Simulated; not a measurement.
# Si6Zr3Cu4, PBE +U: a self-consistent calculation at fixed positions

Program: an electronic-structure code (development build), plane waves with its own PAW datasets. The cell is a slab in vacuum. It was generated, and needn't be a real material.

## Input

Lengths are in Å, energies in eV and positions fractional. Keys for the starting density, mixing and convergence are left out.

```yaml
crystal:
  lattice:
    - [3.756957, 0.0, 0.0]
    - [0.010634, -3.753511, 0.0]
    - [0.0, 0.0, 30.32083864]
  atoms:
    - { symbol: Si, position: [0.150061, 0.177053, 0.55090553], spin: 0.0 }
    - { symbol: Si, position: [0.14791, 0.164773, 0.28033525], spin: 0.0 }
    - { symbol: Zr, position: [0.13472, 0.164812, 0.41801171], spin: 0.0 }
    - { symbol: Si, position: [0.618316, 0.230436, 0.65477922], spin: 0.0 }
    - { symbol: Si, position: [0.128053, 0.654562, 0.6481013], spin: 0.0 }
    - { symbol: Si, position: [0.621662, 0.678732, 0.45135648], spin: 0.0 }
    - { symbol: Si, position: [0.667588, 0.65046, 0.37566137], spin: 0.0 }
    - { symbol: Cu, position: [0.171116, 0.692211, 0.33583566], spin: 1.0 }
    - { symbol: Cu, position: [0.66558, 0.171782, 0.32808078], spin: 1.0 }
    - { symbol: Cu, position: [0.188516, 0.640882, 0.50210066], spin: 1.0 }
    - { symbol: Cu, position: [0.657717, 0.189605, 0.49960325], spin: 1.0 }
    - { symbol: Zr, position: [0.61471, 0.661804, 0.58571159], spin: 0.0 }
    - { symbol: Zr, position: [0.145046, 0.183058, 0.71966475], spin: 0.0 }
kpoints:
  mp_grid: { grid: [5, 5, 1], shift: [0.0, 0.5, 0.0] }
magnetization:
  spin_polarized: true
scf:
  occupations: { method: fermi_dirac, width: 0.031 }
hamiltonian:
  pseudopotentials: { kind: paw }
  xc: pbe
  hubbard: { projectors: atomic, sites: [{ species: Cu, l: d, u_eff: 1.42 }] }
efield:
  axis: 3
  dipole_correction: true
basis:
  ecutwfc: 420
```

## Result

- Free energy: -42867.4665 eV per cell, -3297.4974 eV per atom (its zero depends on the PAW datasets)
- Energy extrapolated to zero smearing: -42867.4533 eV per cell
- Valence electrons: 136
- k-points at the start of the run: 13
- Spin: collinear, with every site's spin moment under 0.01 μB

Electrons near each atom are the smooth valence density's integral over a sphere (radii in Å: Si 1.40, Zr 1.40, Cu 1.40). The spheres may overlap, only waves up to 11 Å⁻¹ are summed, and the values aren't ionic charges.

| Atom | Electrons |
|---|---|
| Si 1 | 3.53 |
| Si 2 | 3.04 |
| Zr 3 | 10.04 |
| Si 4 | 3.52 |
| Si 5 | 3.49 |
| Si 6 | 3.81 |
| Si 7 | 3.86 |
| Cu 8 | 19.00 |
| Cu 9 | 18.91 |
| Cu 10 | 18.97 |
| Cu 11 | 18.94 |
| Zr 12 | 10.16 |
| Zr 13 | 9.89 |

Long-wave Fourier components of the smooth valence density, as its integral over the cell times exp(-iG·r), in electrons:

| h k l | d, Å | Re | Im |
|---|---|---|---|
| 0 0 1 | 30.321 | -95.0 | -21.0 |
| 0 0 2 | 15.160 | 19.1 | 25.0 |
| 0 0 3 | 10.107 | 13.3 | -5.18 |
| 0 0 4 | 7.580 | 12.0 | -23.0 |
| 0 0 5 | 6.064 | -45.5 | 29.5 |
| 0 0 6 | 5.053 | 48.0 | -3.81 |
| 0 0 7 | 4.332 | -26.2 | -27.3 |
| 0 0 8 | 3.790 | 7.12 | 27.7 |
| 1 0 0 | 3.757 | 0.29 | -8.14 |
| 0 1 0 | 3.753 | -0.57 | -8.53 |
| 1 0 1 | 3.728 | 4.27 | 3.34 |
| 1 0 -1 | 3.728 | 1.65 | 3.36 |
| 0 1 1 | 3.725 | 5.27 | -0.96 |
| 0 1 -1 | 3.725 | 2.94 | 5.38 |

This state isn't known to be the ground state.
